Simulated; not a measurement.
# ClGe3, LDA with spin-orbit coupling: a self-consistent calculation at fixed positions

Program: an electronic-structure code (development build), plane waves with its own PAW datasets. The cell is a known structure type with other elements put in, then strained and with its atoms displaced. It was generated, and needn't be a real material.

## Input

Lengths are in Å, energies in eV and positions fractional. Keys for the starting density, mixing and convergence are left out.

```yaml
crystal:
  lattice:
    - [1.671474, 3.043449, 0.050181]
    - [-1.879582, 3.1636, 0.096351]
    - [-0.016711, -1.911283, 6.636109]
  atoms:
    - { symbol: Cl, position: [0.026324, 0.980996, 0.998118] }
    - { symbol: Ge, position: [0.489601, 0.499272, 0.514025] }
    - { symbol: Ge, position: [0.211171, 0.222165, 0.695936] }
    - { symbol: Ge, position: [0.802944, 0.762234, 0.314145] }
kpoints:
  mp_grid: { grid: [6, 6, 3], shift: [0.0, 0.0, 0.5] }
magnetization:
  noncollinear: true
  spin_orbit: true
scf:
  occupations: { method: fermi_dirac, width: 0.0282 }
hamiltonian:
  pseudopotentials: { kind: paw_fr }
  xc: lda
basis:
  ecutwfc: 420
```

## Result

- Free energy: -13690.8143 eV per cell, -3422.7036 eV per atom (its zero depends on the PAW datasets)
- Energy extrapolated to zero smearing: -13690.8119 eV per cell
- Valence electrons: 49
- k-points at the start of the run: 56
- Spin: spinor wavefunctions, with every site's spin moment under 0.01 μB

Electrons near each atom are the smooth valence density's integral over a sphere (radii in Å: Cl 1.28, Ge 1.40). The spheres may overlap, only waves up to 11 Å⁻¹ are summed, and the values aren't ionic charges.

| Atom | Electrons |
|---|---|
| Cl 1 | 6.13 |
| Ge 2 | 13.60 |
| Ge 3 | 13.01 |
| Ge 4 | 12.93 |

Long-wave Fourier components of the smooth valence density, as its integral over the cell times exp(-iG·r), in electrons:

| h k l | d, Å | Re | Im |
|---|---|---|---|
| 0 0 1 | 6.678 | -15.8 | 1.49 |
| 0 0 2 | 3.339 | -0.78 | -0.78 |
| 0 1 0 | 3.151 | -3.83 | 0.51 |
| 1 1 -1 | 3.038 | -6.96 | -1.77 |
| 1 1 0 | 2.997 | -4.46 | 0.43 |
| 0 1 -1 | 2.983 | -5.50 | -0.23 |
| 1 0 0 | 2.960 | -0.86 | -1.43 |
| 1 0 -1 | 2.865 | -6.17 | 1.12 |
| 0 1 1 | 2.733 | 28.2 | -0.09 |
| 1 1 -2 | 2.581 | 27.9 | 3.09 |
| 1 0 1 | 2.571 | 25.2 | -1.64 |
| 1 1 1 | 2.506 | 6.12 | -0.26 |
| 0 1 -2 | 2.433 | 3.80 | -0.20 |
| 1 0 -2 | 2.394 | 1.51 | -2.32 |

This state isn't known to be the ground state.
